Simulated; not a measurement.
# CeN, PBEsol +U with spin-orbit coupling: a self-consistent calculation at fixed positions

Program: an electronic-structure code (development build), plane waves with its own PAW datasets. The cell is a known structure type with other elements put in, at an estimated volume. It was generated, and needn't be a real material.

## Input

Lengths are in Å, energies in eV and positions fractional. Keys for the starting density, mixing and convergence are left out.

```yaml
crystal:
  lattice:
    - [0.0, 2.4906231, 2.4906231]
    - [2.4906231, 0.0, 2.4906231]
    - [2.4906231, 2.4906231, 0.0]
  atoms:
    - { symbol: Ce, position: [0.0, 0.0, 0.0] }
    - { symbol: "N", position: [0.5, 0.5, 0.5] }
kpoints:
  mp_grid: { grid: [6, 6, 6], shift: [0.0, 0.0, 0.0] }
magnetization:
  noncollinear: true
  spin_orbit: true
scf:
  occupations: { method: fermi_dirac, width: 0.0238 }
hamiltonian:
  pseudopotentials: { kind: paw_fr }
  xc: pbesol
  hubbard:
    projectors: all-electron-ortho-atomic
    sites: [{ species: Ce, l: f, u_eff: 2.57 }]
basis:
  ecutwfc: 420
```

## Result

- Free energy: -6871.1600 eV per cell, -3435.5800 eV per atom (its zero depends on the PAW datasets)
- Energy extrapolated to zero smearing: -6871.1585 eV per cell
- Valence electrons: 17
- k-points at the start of the run: 16
- Spin: spinor wavefunctions, with every site's spin moment under 0.01 μB

Electrons near each atom are the smooth valence density's integral over a sphere (radii in Å: Ce 1.40, N 1.02). The spheres may overlap, only waves up to 11 Å⁻¹ are summed, and the values aren't ionic charges.

| Atom | Electrons |
|---|---|
| Ce 1 | 9.45 |
| N 2 | 4.82 |

Eigenvalues of the Hubbard occupation matrices (spin and orbital together):

- Ce 1 4f: 0.03 0.03 0.03 0.03 0.03 0.03 0.06 0.06 0.08 0.08 0.08 0.08 0.10 0.10

Long-wave Fourier components of the smooth valence density, as its integral over the cell times exp(-iG·r), in electrons:

| h k l | d, Å | Re | Im |
|---|---|---|---|
| 0 0 1 | 2.876 | 0.84 | 0.00 |
| 0 1 0 | 2.876 | 0.84 | 0.00 |
| 1 0 0 | 2.876 | 0.84 | 0.00 |
| 1 1 1 | 2.876 | 0.84 | 0.00 |
| 0 1 1 | 2.491 | 5.91 | 0.00 |
| 1 0 1 | 2.491 | 5.91 | 0.00 |
| 1 1 0 | 2.491 | 5.91 | 0.00 |
| 0 1 -1 | 1.761 | 2.13 | 0.00 |
| 1 0 -1 | 1.761 | 2.13 | 0.00 |
| 1 1 2 | 1.761 | 2.13 | 0.00 |
| 1 2 1 | 1.761 | 2.13 | 0.00 |
| 1 -1 0 | 1.761 | 2.13 | 0.00 |
| 2 1 1 | 1.761 | 2.13 | 0.00 |
| 0 1 2 | 1.502 | -1.21 | 0.00 |

A later search on this cell and these settings reached a state 22 meV per atom lower, so the state above isn't the ground state. An open f shell has many self-consistent states, and a run often ends in a higher one.
